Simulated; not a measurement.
# BaF8B2, PBE: a self-consistent calculation at fixed positions

Program: an electronic-structure code (development build), plane waves with its own PAW datasets. The cell is strained, with displaced atoms. It was generated, and needn't be a real material.

## Input

Lengths are in Å, energies in eV and positions fractional. Keys for the starting density, mixing and convergence are left out.

```yaml
crystal:
  lattice:
    - [0.064721, 5.115301, -0.080718]
    - [5.998727, -2.476883, 0.015446]
    - [1.726646, 0.094059, -4.400076]
  atoms:
    - { symbol: Ba, position: [0.997347, 0.99366, 0.997575] }
    - { symbol: F, position: [0.611121, 0.202722, 0.071515] }
    - { symbol: F, position: [0.384967, 0.789177, 0.922024] }
    - { symbol: F, position: [0.748321, 0.533208, 0.173618] }
    - { symbol: F, position: [0.224903, 0.473588, 0.857565] }
    - { symbol: F, position: [0.388559, 0.243011, 0.466689] }
    - { symbol: F, position: [0.17439, 0.787305, 0.519138] }
    - { symbol: F, position: [0.593441, 0.794695, 0.516403] }
    - { symbol: F, position: [0.868275, 0.235102, 0.467995] }
    - { symbol: B, position: [0.70386, 0.30952, 0.295314] }
    - { symbol: B, position: [0.342555, 0.684646, 0.700917] }
kpoints:
  mp_grid: { grid: [4, 3, 4], shift: [0.5, 0.0, 0.5] }
magnetization:
  spin_polarized: false
scf:
  occupations: { method: fermi_dirac }
  lower_state_search: "off"
hamiltonian:
  pseudopotentials: { kind: paw }
  xc: pbe
basis:
  ecutwfc: 420
```

## Result

- Free energy: -12739.1455 eV per cell, -1158.1041 eV per atom (its zero depends on the PAW datasets)
- Energy extrapolated to zero smearing: -12739.1455 eV per cell
- Valence electrons: 72
- k-points at the start of the run: 24
- Spin: not polarised

Electrons near each atom are the smooth valence density's integral over a sphere (radii in Å: Ba 1.40, F 0.96, B 1.15). The spheres may overlap, only waves up to 11 Å⁻¹ are summed, and the values aren't ionic charges.

| Atom | Electrons |
|---|---|
| Ba 1 | 7.30 |
| F 2 | 6.81 |
| F 3 | 6.88 |
| F 4 | 6.93 |
| F 5 | 7.00 |
| F 6 | 6.76 |
| F 7 | 6.85 |
| F 8 | 6.92 |
| F 9 | 6.89 |
| B 10 | 6.27 |
| B 11 | 7.57 |

Long-wave Fourier components of the smooth valence density, as its integral over the cell times exp(-iG·r), in electrons:

| h k l | d, Å | Re | Im |
|---|---|---|---|
| 0 1 0 | 5.605 | 0.15 | 0.25 |
| 1 0 0 | 4.673 | -7.37 | -1.41 |
| 1 -1 0 | 4.629 | -8.92 | 2.05 |
| 0 0 1 | 4.391 | -2.16 | -1.51 |
| 0 1 1 | 4.314 | -12.1 | 1.08 |
| 1 0 1 | 3.539 | 16.0 | 0.95 |
| 1 -1 -1 | 3.403 | 14.1 | 0.68 |
| 1 1 0 | 3.035 | 9.30 | -1.58 |
| 1 -1 1 | 3.006 | -14.4 | -1.62 |
| 1 -2 0 | 2.999 | 6.77 | 1.92 |
| 1 1 1 | 2.979 | -0.12 | 2.80 |
| 0 1 -1 | 2.966 | 5.23 | -0.43 |
| 1 0 -1 | 2.943 | -15.0 | 0.19 |
| 0 2 1 | 2.896 | 15.3 | -3.39 |

This state isn't known to be the ground state.
